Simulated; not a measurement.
# Mo2As2O10, PBE: a self-consistent calculation at fixed positions

Program: an electronic-structure code (development build), plane waves with its own PAW datasets. The cell is disordered. It was generated, and needn't be a real material.

## Input

Lengths are in Å, energies in eV and positions fractional. Keys for the starting density, mixing and convergence are left out.

```yaml
crystal:
  lattice:
    - [5.591692, -0.329997, -0.877214]
    - [0.542251, 5.453371, -0.618934]
    - [1.309886, 0.414852, 6.088776]
  atoms:
    - { symbol: Mo, position: [0.030209, 0.832264, 0.915609] }
    - { symbol: Mo, position: [0.60208, 0.470227, 0.123986] }
    - { symbol: As, position: [0.480034, 0.584326, 0.666] }
    - { symbol: As, position: [0.905519, 0.702981, 0.455925] }
    - { symbol: O, position: [0.090528, 0.084431, 0.403047] }
    - { symbol: O, position: [0.303191, 0.103438, 0.667586] }
    - { symbol: O, position: [0.653022, 0.006246, 0.655077] }
    - { symbol: O, position: [0.781508, 0.043412, 0.248904] }
    - { symbol: O, position: [0.197118, 0.235003, 0.122466] }
    - { symbol: O, position: [0.090582, 0.353756, 0.835968] }
    - { symbol: O, position: [0.311468, 0.779522, 0.362077] }
    - { symbol: O, position: [0.446876, 0.108836, 0.365154] }
    - { symbol: O, position: [0.79463, 0.289608, 0.503738] }
    - { symbol: O, position: [0.235186, 0.41253, 0.404951] }
kpoints:
  mp_grid: { grid: [3, 3, 3], shift: [0.5, 0.0, 0.0] }
magnetization:
  spin_polarized: false
scf:
  occupations: { method: fermi_dirac }
  lower_state_search: "off"
hamiltonian:
  pseudopotentials: { kind: paw }
  xc: pbe
basis:
  ecutwfc: 420
```

## Result

- Free energy: -25252.7596 eV per cell, -1803.7685 eV per atom (its zero depends on the PAW datasets)
- Energy extrapolated to zero smearing: -25252.4845 eV per cell
- Valence electrons: 118
- k-points at the start of the run: 14
- Spin: not polarised

Electrons near each atom are the smooth valence density's integral over a sphere (radii in Å: Mo 1.40, As 1.40, O 0.95). The spheres may overlap, only waves up to 11 Å⁻¹ are summed, and the values aren't ionic charges.

| Atom | Electrons |
|---|---|
| Mo 1 | 11.84 |
| Mo 2 | 11.85 |
| As 3 | 13.48 |
| As 4 | 13.56 |
| O 5 | 5.22 |
| O 6 | 5.21 |
| O 7 | 5.26 |
| O 8 | 5.29 |
| O 9 | 5.22 |
| O 10 | 5.23 |
| O 11 | 5.30 |
| O 12 | 5.20 |
| O 13 | 5.26 |
| O 14 | 5.31 |

Long-wave Fourier components of the smooth valence density, as its integral over the cell times exp(-iG·r), in electrons:

| h k l | d, Å | Re | Im |
|---|---|---|---|
| 0 0 1 | 6.231 | -21.9 | -4.18 |
| 1 0 0 | 5.652 | 1.89 | -3.02 |
| 0 1 0 | 5.504 | -4.29 | 2.91 |
| 1 0 1 | 4.303 | 7.82 | -4.38 |
| 0 1 -1 | 4.180 | 5.43 | -1.30 |
| 1 0 -1 | 4.079 | 0.64 | 0.11 |
| 0 1 1 | 4.073 | -9.71 | -6.21 |
| 1 1 0 | 4.063 | 5.72 | 4.00 |
| 1 -1 0 | 3.834 | 18.8 | -8.05 |
| 1 1 1 | 3.434 | 9.83 | -0.73 |
| 1 1 -1 | 3.374 | 6.14 | -1.86 |
| 1 -1 1 | 3.348 | 0.35 | -1.99 |
| 1 -1 -1 | 3.188 | 12.8 | -3.66 |
| 0 0 2 | 3.116 | 3.42 | 3.71 |

This state isn't known to be the ground state.
